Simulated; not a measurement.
# TbRh2Si2Pb6F6Cl6, r2SCAN: a self-consistent calculation at fixed positions

Program: an electronic-structure code (development build), plane waves with its own PAW datasets. The cell is a stack of two films. It was generated, and needn't be a real material.

## Input

Lengths are in Å, energies in eV and positions fractional. Keys for the starting density, mixing and convergence are left out.

```yaml
crystal:
  lattice:
    - [4.044316, -0.003903, -0.0015]
    - [0.003903, -4.049826, -0.000474]
    - [-0.009962, 0.003151, 26.839365]
  atoms:
    - { symbol: Tb, position: [0.903307, 0.173503, 0.064483] }
    - { symbol: Rh, position: [0.38794, 0.129282, 0.164936] }
    - { symbol: Rh, position: [0.840439, 0.656122, 0.158802] }
    - { symbol: Si, position: [0.36113, 0.654938, 0.113731] }
    - { symbol: Si, position: [0.387891, 0.685092, 0.027872] }
    - { symbol: Pb, position: [0.749283, 0.377517, 0.366998] }
    - { symbol: Pb, position: [0.757089, 0.433154, 0.647053] }
    - { symbol: Pb, position: [0.798853, 0.384936, 0.91439] }
    - { symbol: Pb, position: [0.303852, 0.869283, 0.266032] }
    - { symbol: Pb, position: [0.248356, 0.904403, 0.537499] }
    - { symbol: Pb, position: [0.28518, 0.918085, 0.807207] }
    - { symbol: F, position: [0.790527, 0.881483, 0.318373] }
    - { symbol: F, position: [0.768896, 0.938391, 0.594828] }
    - { symbol: F, position: [0.79993, 0.89844, 0.865616] }
    - { symbol: F, position: [0.302879, 0.418803, 0.319758] }
    - { symbol: F, position: [0.288972, 0.385549, 0.586812] }
    - { symbol: F, position: [0.290608, 0.402656, 0.865041] }
    - { symbol: Cl, position: [0.793166, 0.413712, 0.220141] }
    - { symbol: Cl, position: [0.786156, 0.362892, 0.494256] }
    - { symbol: Cl, position: [0.77558, 0.409145, 0.768847] }
    - { symbol: Cl, position: [0.243559, 0.891398, 0.408428] }
    - { symbol: Cl, position: [0.254883, 0.895945, 0.678741] }
    - { symbol: Cl, position: [0.304826, 0.913067, 0.956498] }
kpoints:
  mp_grid: { grid: [5, 5, 1], shift: [0.5, 0.0, 0.0] }
magnetization:
  spin_polarized: false
scf:
  occupations: { method: fermi_dirac }
  lower_state_search: standard
hamiltonian:
  pseudopotentials: { kind: paw }
  xc: r2scan
basis:
  ecutwfc: 500
```

## Result

- Free energy: -106960.3114 eV per cell, -4650.4483 eV per atom (its zero depends on the PAW datasets)
- Valence electrons: 229
- Spin: not polarised

Electrons near each atom are the smooth valence density's integral over a sphere (radii in Å: Tb 1.40, Rh 1.40, Si 1.40, Pb 1.40, F 0.96, Cl 1.28). The spheres may overlap, only waves up to 11 Å⁻¹ are summed, and the values aren't ionic charges.

| Atom | Electrons |
|---|---|
| Tb 1 | 16.78 |
| Rh 2 | 16.36 |
| Rh 3 | 17.02 |
| Si 4 | 3.92 |
| Si 5 | 3.58 |
| Pb 6 | 11.83 |
| Pb 7 | 11.76 |
| Pb 8 | 11.82 |
| Pb 9 | 11.86 |
| Pb 10 | 11.76 |
| Pb 11 | 11.73 |
| F 12 | 6.75 |
| F 13 | 6.73 |
| F 14 | 6.73 |
| F 15 | 6.76 |
| F 16 | 6.73 |
| F 17 | 6.73 |
| Cl 18 | 6.85 |
| Cl 19 | 6.21 |
| Cl 20 | 6.22 |
| Cl 21 | 6.23 |
| Cl 22 | 6.25 |
| Cl 23 | 6.35 |

Long-wave Fourier components of the smooth valence density, as its integral over the cell times exp(-iG·r), in electrons:

| h k l | d, Å | Re | Im |
|---|---|---|---|
| 0 0 1 | 26.839 | 10.9 | -19.7 |
| 0 0 2 | 13.420 | -14.6 | -14.6 |
| 0 0 3 | 8.947 | -16.8 | 20.3 |
| 0 0 4 | 6.710 | -39.3 | -15.7 |
| 0 0 5 | 5.368 | 0.66 | 13.5 |
| 0 0 6 | 4.473 | 16.5 | -4.98 |
| 0 1 0 | 4.050 | 6.73 | -7.95 |
| 1 0 0 | 4.044 | 4.54 | 8.04 |
| 0 1 -1 | 4.005 | 3.36 | -5.75 |
| 0 1 1 | 4.004 | 4.16 | -9.29 |
| 1 0 -1 | 4.000 | 3.81 | 6.29 |
| 1 0 1 | 3.999 | 10.5 | 9.01 |
| 0 1 -2 | 3.877 | 6.82 | -7.01 |
| 0 1 2 | 3.877 | 0.61 | -17.6 |

This state isn't known to be the ground state.
